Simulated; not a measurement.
# Ir2Mo6, PBEsol +U: a self-consistent calculation at fixed positions

Program: an electronic-structure code (development build), plane waves with its own PAW datasets. The cell is a known structure type with other elements put in, at an estimated volume. It was generated, and needn't be a real material.

## Input

Lengths are in Å, energies in eV and positions fractional. Keys for the starting density, mixing and convergence are left out.

```yaml
crystal:
  lattice:
    - [4.967587, 0.0, 0.0]
    - [0.0, 4.967587, 0.0]
    - [0.0, 0.0, 4.967587]
  atoms:
    - { symbol: Ir, position: [0.0, 0.0, 0.0], spin: 1, spin_axis: [0.0, 0.0, 1.0] }
    - { symbol: Ir, position: [0.5, 0.5, 0.5], spin: -1, spin_axis: [0.0, 0.0, 1.0] }
    - { symbol: Mo, position: [0.25, 0.0, 0.5], spin: 2, spin_axis: [0.0, 0.0, 1.0] }
    - { symbol: Mo, position: [0.5, 0.75, 0.0], spin: -2, spin_axis: [0.0, 0.0, 1.0] }
    - { symbol: Mo, position: [0.75, 0.0, 0.5], spin: 2, spin_axis: [0.0, 0.0, 1.0] }
    - { symbol: Mo, position: [0.5, 0.25, 0.0], spin: -2, spin_axis: [0.0, 0.0, 1.0] }
    - { symbol: Mo, position: [0.0, 0.5, 0.75], spin: 2, spin_axis: [0.0, 0.0, 1.0] }
    - { symbol: Mo, position: [0.0, 0.5, 0.25], spin: -2, spin_axis: [0.0, 0.0, 1.0] }
kpoints:
  mp_grid: { grid: [4, 4, 4], shift: [0.0, 0.0, 0.0] }
magnetization:
  noncollinear: true
  spin_orbit: false
scf:
  occupations: { method: gaussian, width: 0.1059 }
hamiltonian:
  pseudopotentials: { kind: paw }
  xc: pbesol
  hubbard:
    projectors: all-electron-ortho-atomic
    sites: [{ species: Ir, l: d, u_eff: 1.2 }]
basis:
  ecutwfc: 420
```

## Result

- Free energy: -52981.2107 eV per cell, -6622.6513 eV per atom (its zero depends on the PAW datasets)
- Energy extrapolated to zero smearing: -52981.1609 eV per cell
- Valence electrons: 118
- k-points at the start of the run: 19
- Spin: spinor wavefunctions, with every site's spin moment under 0.01 μB

Electrons near each atom are the smooth valence density's integral over a sphere (radii in Å: Ir 1.40, Mo 1.40). The spheres may overlap, only waves up to 11 Å⁻¹ are summed, and the values aren't ionic charges.

| Atom | Electrons |
|---|---|
| Ir 1 | 16.24 |
| Ir 2 | 16.24 |
| Mo 3 | 12.90 |
| Mo 4 | 12.90 |
| Mo 5 | 12.90 |
| Mo 6 | 12.90 |
| Mo 7 | 12.90 |
| Mo 8 | 12.90 |

Eigenvalues of the Hubbard occupation matrices (spin and orbital together):

- Ir 1 5d: 0.77 0.77 0.77 0.77 0.79 0.79 0.79 0.79 0.79 0.79
- Ir 2 5d: 0.77 0.77 0.77 0.77 0.79 0.79 0.79 0.79 0.79 0.79

Long-wave Fourier components of the smooth valence density, as its integral over the cell times exp(-iG·r), in electrons:

| h k l | d, Å | Re | Im |
|---|---|---|---|
| 0 1 1 | 3.513 | 4.94 | 0.00 |
| 0 1 -1 | 3.513 | 4.94 | 0.00 |
| 1 0 1 | 3.513 | 4.94 | 0.00 |
| 1 0 -1 | 3.513 | 4.94 | 0.00 |
| 1 1 0 | 3.513 | 4.94 | 0.00 |
| 1 -1 0 | 3.513 | 4.94 | 0.00 |
| 0 0 2 | 2.484 | 28.3 | 0.00 |
| 0 2 0 | 2.484 | 28.3 | 0.00 |
| 2 0 0 | 2.484 | 28.3 | 0.00 |
| 0 1 2 | 2.222 | 20.6 | 0.00 |
| 0 1 -2 | 2.222 | 20.6 | 0.00 |
| 0 2 1 | 2.222 | -20.6 | 0.00 |
| 0 2 -1 | 2.222 | -20.6 | 0.00 |
| 1 0 2 | 2.222 | -20.6 | 0.00 |

This state isn't known to be the ground state.
